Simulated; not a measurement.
# Te4Au2Cl2Ba2Cd2Sb2F2, r2SCAN: a self-consistent calculation at fixed positions

Program: an electronic-structure code (development build), plane waves with its own PAW datasets. The cell is a stack of two films. It was generated, and needn't be a real material.

## Input

Lengths are in Å, energies in eV and positions fractional. Keys for the starting density, mixing and convergence are left out.

```yaml
crystal:
  lattice:
    - [8.89915, -0.006662, 0.042774]
    - [-0.003902, 5.213417, 0.01778]
    - [0.041529, 0.029472, 8.643611]
  atoms:
    - { symbol: Te, position: [0.806032, 0.650306, 0.326873] }
    - { symbol: Te, position: [0.29068, 0.134184, 0.407735] }
    - { symbol: Te, position: [0.959101, 0.262391, 0.392613] }
    - { symbol: Te, position: [0.43513, 0.595361, 0.288929] }
    - { symbol: Au, position: [0.629829, 0.444739, 0.095501] }
    - { symbol: Au, position: [0.152644, 0.180359, 0.203409] }
    - { symbol: Cl, position: [0.663946, 0.994819, 0.211203] }
    - { symbol: Cl, position: [0.147116, 0.613231, 0.021345] }
    - { symbol: Ba, position: [0.571334, 0.891283, 0.624698] }
    - { symbol: Ba, position: [0.865504, 0.391986, 0.817805] }
    - { symbol: Cd, position: [0.212568, 0.890273, 0.87488] }
    - { symbol: Cd, position: [0.212623, 0.358382, 0.640073] }
    - { symbol: Sb, position: [0.035928, 0.886421, 0.602439] }
    - { symbol: Sb, position: [0.400257, 0.465945, 0.856192] }
    - { symbol: F, position: [0.676037, 0.897139, 0.839681] }
    - { symbol: F, position: [0.676365, 0.377041, 0.586747] }
kpoints:
  mp_grid: { grid: [2, 4, 2], shift: [0.0, 0.5, 0.0] }
magnetization:
  spin_polarized: false
scf:
  occupations: { method: fermi_dirac, width: 0.0357 }
  lower_state_search: "off"
hamiltonian:
  pseudopotentials: { kind: paw }
  xc: r2scan
basis:
  ecutwfc: 500
```

## Result

- Free energy: -99553.8881 eV per cell, -6222.1180 eV per atom (its zero depends on the PAW datasets)
- Energy extrapolated to zero smearing: -99553.8703 eV per cell
- Valence electrons: 220
- k-points at the start of the run: 8
- Spin: not polarised

Electrons near each atom are the smooth valence density's integral over a sphere (radii in Å: Te 1.40, Au 1.40, Cl 1.28, Ba 1.40, Cd 1.40, Sb 1.40, F 0.96). The spheres may overlap, only waves up to 11 Å⁻¹ are summed, and the values aren't ionic charges.

| Atom | Electrons |
|---|---|
| Te 1 | 14.26 |
| Te 2 | 14.71 |
| Te 3 | 14.45 |
| Te 4 | 14.18 |
| Au 5 | 17.94 |
| Au 6 | 18.33 |
| Cl 7 | 6.34 |
| Cl 8 | 6.63 |
| Ba 9 | 7.54 |
| Ba 10 | 7.34 |
| Cd 11 | 19.22 |
| Cd 12 | 19.07 |
| Sb 13 | 13.23 |
| Sb 14 | 13.15 |
| F 15 | 6.77 |
| F 16 | 6.70 |

Long-wave Fourier components of the smooth valence density, as its integral over the cell times exp(-iG·r), in electrons:

| h k l | d, Å | Re | Im |
|---|---|---|---|
| 1 0 0 | 8.899 | 3.45 | -29.4 |
| 0 0 1 | 8.643 | -12.6 | -8.88 |
| 1 0 1 | 6.230 | -2.05 | 3.54 |
| 1 0 -1 | 6.170 | -36.4 | -1.69 |
| 0 1 0 | 5.213 | -17.4 | -18.3 |
| 1 -1 0 | 4.501 | 40.6 | -6.05 |
| 1 1 0 | 4.495 | 5.54 | -28.9 |
| 0 1 1 | 4.478 | -22.4 | 23.9 |
| 0 1 -1 | 4.451 | 3.42 | 7.53 |
| 2 0 0 | 4.449 | -30.7 | -27.9 |
| 0 0 2 | 4.322 | -22.7 | 11.5 |
| 1 1 1 | 4.006 | -1.80 | 12.9 |
| 1 -1 -1 | 3.994 | -10.7 | 8.47 |
| 1 -1 1 | 3.991 | -12.4 | -28.6 |

This state isn't known to be the ground state.
